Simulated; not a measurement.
# Mo4B4AgCd, r2SCAN: a self-consistent calculation at fixed positions

Program: an electronic-structure code (development build), plane waves with its own PAW datasets. The cell is a stack of two films. It was generated, and needn't be a real material.

## Input

Lengths are in Å, energies in eV and positions fractional. Keys for the starting density, mixing and convergence are left out.

```yaml
crystal:
  lattice:
    - [3.309179, -0.025019, -0.006887]
    - [0.025019, -3.38132, 0.038954]
    - [-0.025982, -0.146959, 12.228247]
  atoms:
    - { symbol: Mo, position: [0.012546, 0.92047, 0.065173] }
    - { symbol: Mo, position: [0.505899, 0.881787, 0.402125] }
    - { symbol: Mo, position: [0.982753, 0.354307, 0.254827] }
    - { symbol: Mo, position: [0.990279, 0.90894, 0.580285] }
    - { symbol: B, position: [0.548198, 0.412423, 0.533588] }
    - { symbol: B, position: [0.525175, 0.857758, 0.190304] }
    - { symbol: B, position: [0.988616, 0.432253, 0.464238] }
    - { symbol: B, position: [0.465136, 0.366829, 0.12613] }
    - { symbol: Ag, position: [0.431125, 0.693754, 0.880952] }
    - { symbol: Cd, position: [0.898998, 0.289555, 0.735578] }
kpoints:
  mp_grid: { grid: [5, 5, 2], shift: [0.5, 0.0, 0.5] }
magnetization:
  spin_polarized: false
scf:
  occupations: { method: fermi_dirac }
  lower_state_search: "off"
hamiltonian:
  pseudopotentials: { kind: paw }
  xc: r2scan
basis:
  ecutwfc: 500
```

## Result

- Free energy: -36366.9833 eV per cell, -3636.6983 eV per atom (its zero depends on the PAW datasets)
- Energy extrapolated to zero smearing: -36366.9219 eV per cell
- Valence electrons: 107
- k-points at the start of the run: 25
- Spin: not polarised

Electrons near each atom are the smooth valence density's integral over a sphere (radii in Å: Mo 1.40, B 1.15, Ag 1.40, Cd 1.40). The spheres may overlap, only waves up to 11 Å⁻¹ are summed, and the values aren't ionic charges.

| Atom | Electrons |
|---|---|
| Mo 1 | 12.68 |
| Mo 2 | 12.78 |
| Mo 3 | 12.74 |
| Mo 4 | 13.11 |
| B 5 | 3.17 |
| B 6 | 3.11 |
| B 7 | 3.26 |
| B 8 | 3.07 |
| Ag 9 | 18.03 |
| Cd 10 | 19.02 |

Long-wave Fourier components of the smooth valence density, as its integral over the cell times exp(-iG·r), in electrons:

| h k l | d, Å | Re | Im |
|---|---|---|---|
| 0 0 1 | 12.226 | -1.56 | 7.16 |
| 0 0 2 | 6.113 | -7.07 | 2.78 |
| 0 0 3 | 4.075 | -5.14 | -3.18 |
| 0 1 0 | 3.380 | 4.76 | 5.18 |
| 1 0 0 | 3.309 | 13.1 | 4.45 |
| 0 1 1 | 3.278 | -3.63 | 2.02 |
| 0 1 -1 | 3.239 | -6.63 | 11.4 |
| 1 0 -1 | 3.198 | -0.74 | -9.05 |
| 1 0 1 | 3.190 | -8.80 | -4.77 |
| 0 0 4 | 3.056 | -1.71 | -2.63 |
| 0 1 2 | 2.988 | 1.79 | 15.3 |
| 0 1 -2 | 2.929 | 27.0 | 32.6 |
| 1 0 -2 | 2.915 | -17.4 | 19.6 |
| 1 0 2 | 2.905 | -4.96 | -36.7 |

This state isn't known to be the ground state.
